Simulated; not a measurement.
# Ge4Ca2H4, r2SCAN: a self-consistent calculation at fixed positions

Program: an electronic-structure code (development build), plane waves with its own PAW datasets. The cell is a known structure type with other elements put in, then strained and with its atoms displaced. It was generated, and needn't be a real material.

## Input

Lengths are in Å, energies in eV and positions fractional. Keys for the starting density, mixing and convergence are left out.

```yaml
crystal:
  lattice:
    - [3.983449, 0.01842, -0.031283]
    - [0.01842, 3.959917, -0.007428]
    - [-0.077196, -0.01833, 9.759586]
  atoms:
    - { symbol: Ge, position: [0.232419, 0.264853, 0.380704] }
    - { symbol: Ge, position: [0.725576, 0.772387, 0.623518] }
    - { symbol: Ca, position: [0.256818, 0.228679, 0.753] }
    - { symbol: Ca, position: [0.756185, 0.696808, 0.255198] }
    - { symbol: H, position: [0.256633, 0.267042, 0.099005] }
    - { symbol: H, position: [0.761191, 0.731845, 0.893154] }
    - { symbol: Ge, position: [0.755421, 0.222967, 0.997249] }
    - { symbol: Ge, position: [0.308807, 0.726367, 0.00953] }
    - { symbol: H, position: [0.782379, 0.265071, 0.49792] }
    - { symbol: H, position: [0.256309, 0.775575, 0.491768] }
kpoints:
  mp_grid: { grid: [5, 5, 2], shift: [0.0, 0.5, 0.0] }
magnetization:
  spin_polarized: false
scf:
  occupations: { method: fermi_dirac }
  lower_state_search: "off"
hamiltonian:
  pseudopotentials: { kind: paw }
  xc: r2scan
basis:
  ecutwfc: 500
```

## Result

- Free energy: -20914.3743 eV per cell, -2091.4374 eV per atom (its zero depends on the PAW datasets)
- Energy extrapolated to zero smearing: -20914.3007 eV per cell
- Valence electrons: 80
- k-points at the start of the run: 26
- Spin: not polarised

Electrons near each atom are the smooth valence density's integral over a sphere (radii in Å: Ge 1.40, Ca 1.40, H 0.66). The spheres may overlap, only waves up to 11 Å⁻¹ are summed, and the values aren't ionic charges.

| Atom | Electrons |
|---|---|
| Ge 1 | 12.71 |
| Ge 2 | 12.66 |
| Ca 3 | 8.48 |
| Ca 4 | 8.47 |
| H 5 | 0.54 |
| H 6 | 0.52 |
| Ge 7 | 12.88 |
| Ge 8 | 12.91 |
| H 9 | 0.52 |
| H 10 | 0.52 |

Long-wave Fourier components of the smooth valence density, as its integral over the cell times exp(-iG·r), in electrons:

| h k l | d, Å | Re | Im |
|---|---|---|---|
| 0 0 1 | 9.759 | 6.89 | -0.33 |
| 0 0 2 | 4.879 | 11.7 | -0.13 |
| 1 0 0 | 3.983 | -3.97 | 0.66 |
| 0 1 0 | 3.960 | -0.70 | -0.34 |
| 1 0 -1 | 3.708 | 0.12 | 2.84 |
| 0 1 -1 | 3.674 | 2.04 | -4.93 |
| 1 0 1 | 3.667 | -6.76 | -1.56 |
| 0 1 1 | 3.665 | -2.45 | 4.79 |
| 0 0 3 | 3.253 | 31.6 | -1.99 |
| 1 0 -2 | 3.110 | -19.7 | -3.02 |
| 0 1 -2 | 3.080 | -18.2 | 1.85 |
| 0 1 2 | 3.069 | 20.7 | -2.53 |
| 1 0 2 | 3.062 | 13.6 | 3.26 |
| 1 1 0 | 2.821 | -10.5 | -3.33 |

This state isn't known to be the ground state.
